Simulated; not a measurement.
# Na3Mg2Sn2, a composed functional: a self-consistent calculation at fixed positions

Program: an electronic-structure code (development build), plane waves with its own PAW datasets. The cell is a crystal's, with a point defect. It was generated, and needn't be a real material.

## Input

Lengths are in Å, energies in eV and positions fractional. Keys for the starting density, mixing and convergence are left out.

```yaml
crystal:
  lattice:
    - [5.108402, -0.010954, 0.024985]
    - [-2.563687, 4.390687, -0.033406]
    - [0.04996, -0.048286, 10.149847]
  atoms:
    - { symbol: Na, position: [0.287381, 0.642984, 0.594245] }
    - { symbol: Na, position: [0.653991, 0.335168, 0.075374] }
    - { symbol: Na, position: [0.724179, 0.364867, 0.429029] }
    - { symbol: Mg, position: [0.993234, 0.968426, 0.24037] }
    - { symbol: Mg, position: [0.980859, 0.949478, 0.739227] }
    - { symbol: Sn, position: [0.346674, 0.661873, 0.25305] }
    - { symbol: Sn, position: [0.632683, 0.325108, 0.739227] }
kpoints:
  mp_grid: { grid: [4, 4, 2], shift: [0.5, 0.0, 0.5] }
magnetization:
  spin_polarized: false
scf:
  occupations: { method: fermi_dirac }
  lower_state_search: "off"
hamiltonian:
  pseudopotentials: { kind: paw }
  xc: { exchange: r2scan, correlation: pbesol }
basis:
  ecutwfc: 500
```

## Result

- Free energy: -20424.4457 eV per cell, -2917.7780 eV per atom (its zero depends on the PAW datasets)
- Energy extrapolated to zero smearing: -20424.3730 eV per cell
- Valence electrons: 75
- k-points at the start of the run: 16
- Spin: not polarised

Electrons near each atom are the smooth valence density's integral over a sphere (radii in Å: Na 1.40, Mg 1.40, Sn 1.40). The spheres may overlap, only waves up to 11 Å⁻¹ are summed, and the values aren't ionic charges.

| Atom | Electrons |
|---|---|
| Na 1 | 8.26 |
| Na 2 | 8.19 |
| Na 3 | 8.24 |
| Mg 4 | 8.80 |
| Mg 5 | 8.81 |
| Sn 6 | 12.26 |
| Sn 7 | 12.27 |

Long-wave Fourier components of the smooth valence density, as its integral over the cell times exp(-iG·r), in electrons:

| h k l | d, Å | Re | Im |
|---|---|---|---|
| 0 0 1 | 10.149 | -8.49 | -2.84 |
| 0 0 2 | 5.075 | -27.3 | -10.8 |
| 1 -1 0 | 4.422 | -4.70 | -9.75 |
| 1 0 0 | 4.406 | -4.45 | 6.71 |
| 0 1 0 | 4.385 | -8.40 | -2.45 |
| 1 -1 1 | 4.074 | 16.1 | -3.80 |
| 1 0 1 | 4.047 | -7.33 | 4.71 |
| 0 1 -1 | 4.039 | -3.19 | -6.73 |
| 1 0 -1 | 4.036 | 5.86 | 3.95 |
| 1 -1 -1 | 4.035 | -5.04 | -6.34 |
| 0 1 1 | 4.011 | 13.5 | -3.28 |
| 0 0 3 | 3.383 | 3.42 | -6.51 |
| 1 -1 2 | 3.356 | -11.6 | -0.97 |
| 0 1 -2 | 3.334 | -15.3 | -9.94 |

This state isn't known to be the ground state.
